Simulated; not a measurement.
# Ge2Ba2H2, a composed functional: a self-consistent calculation at fixed positions

Program: an electronic-structure code (development build), plane waves with its own PAW datasets. The cell is a known structure type with other elements put in, then strained and with its atoms displaced. It was generated, and needn't be a real material.

## Input

Lengths are in Å, energies in eV and positions fractional. Keys for the starting density, mixing and convergence are left out.

```yaml
crystal:
  lattice:
    - [4.204098, -0.000158, 0.000913]
    - [-0.000158, 4.284331, 0.078535]
    - [0.001489, 0.128061, 6.968192]
  atoms:
    - { symbol: Ge, position: [0.262936, 0.263628, 0.662764] }
    - { symbol: Ge, position: [0.719848, 0.700069, 0.323682] }
    - { symbol: Ba, position: [0.214402, 0.24278, 0.201554] }
    - { symbol: Ba, position: [0.749581, 0.71579, 0.805855] }
    - { symbol: H, position: [0.736112, 0.215232, 0.993616] }
    - { symbol: H, position: [0.264041, 0.739379, 0.988398] }
kpoints:
  mp_grid: { grid: [4, 4, 3], shift: [0.0, 0.5, 0.0] }
magnetization:
  spin_polarized: false
scf:
  occupations: { method: fermi_dirac, width: 0.0264 }
  lower_state_search: "off"
hamiltonian:
  pseudopotentials: { kind: paw }
  xc: { exchange: { rpw86: 0.43, rpbe: 0.57 }, correlation: lyp }
basis:
  ecutwfc: 420
```

## Result

- Free energy: -20602.3606 eV per cell, -3433.7268 eV per atom (its zero depends on the PAW datasets)
- Energy extrapolated to zero smearing: -20602.3549 eV per cell
- Valence electrons: 50
- k-points at the start of the run: 24
- Spin: not polarised

Electrons near each atom are the smooth valence density's integral over a sphere (radii in Å: Ge 1.40, Ba 1.40, H 0.66). The spheres may overlap, only waves up to 11 Å⁻¹ are summed, and the values aren't ionic charges.

| Atom | Electrons |
|---|---|
| Ge 1 | 12.72 |
| Ge 2 | 12.75 |
| Ba 3 | 7.52 |
| Ba 4 | 7.51 |
| H 5 | 0.68 |
| H 6 | 0.68 |

Long-wave Fourier components of the smooth valence density, as its integral over the cell times exp(-iG·r), in electrons:

| h k l | d, Å | Re | Im |
|---|---|---|---|
| 0 0 1 | 6.965 | -5.40 | -0.56 |
| 0 1 0 | 4.282 | -5.31 | -0.61 |
| 1 0 0 | 4.204 | -2.02 | -0.02 |
| 0 1 1 | 3.709 | 11.1 | 2.22 |
| 1 0 1 | 3.600 | 11.3 | 1.15 |
| 1 0 -1 | 3.599 | -8.31 | 1.03 |
| 0 1 -1 | 3.590 | -7.63 | 0.14 |
| 0 0 2 | 3.482 | -16.2 | -0.40 |
| 1 -1 0 | 3.000 | 24.3 | -1.05 |
| 1 1 0 | 3.000 | -23.0 | -4.46 |
| 1 1 1 | 2.782 | 2.49 | 0.50 |
| 1 -1 -1 | 2.781 | -8.50 | 1.10 |
| 0 1 2 | 2.752 | -16.0 | -2.89 |
| 1 -1 1 | 2.730 | -8.50 | 0.20 |

This state isn't known to be the ground state.
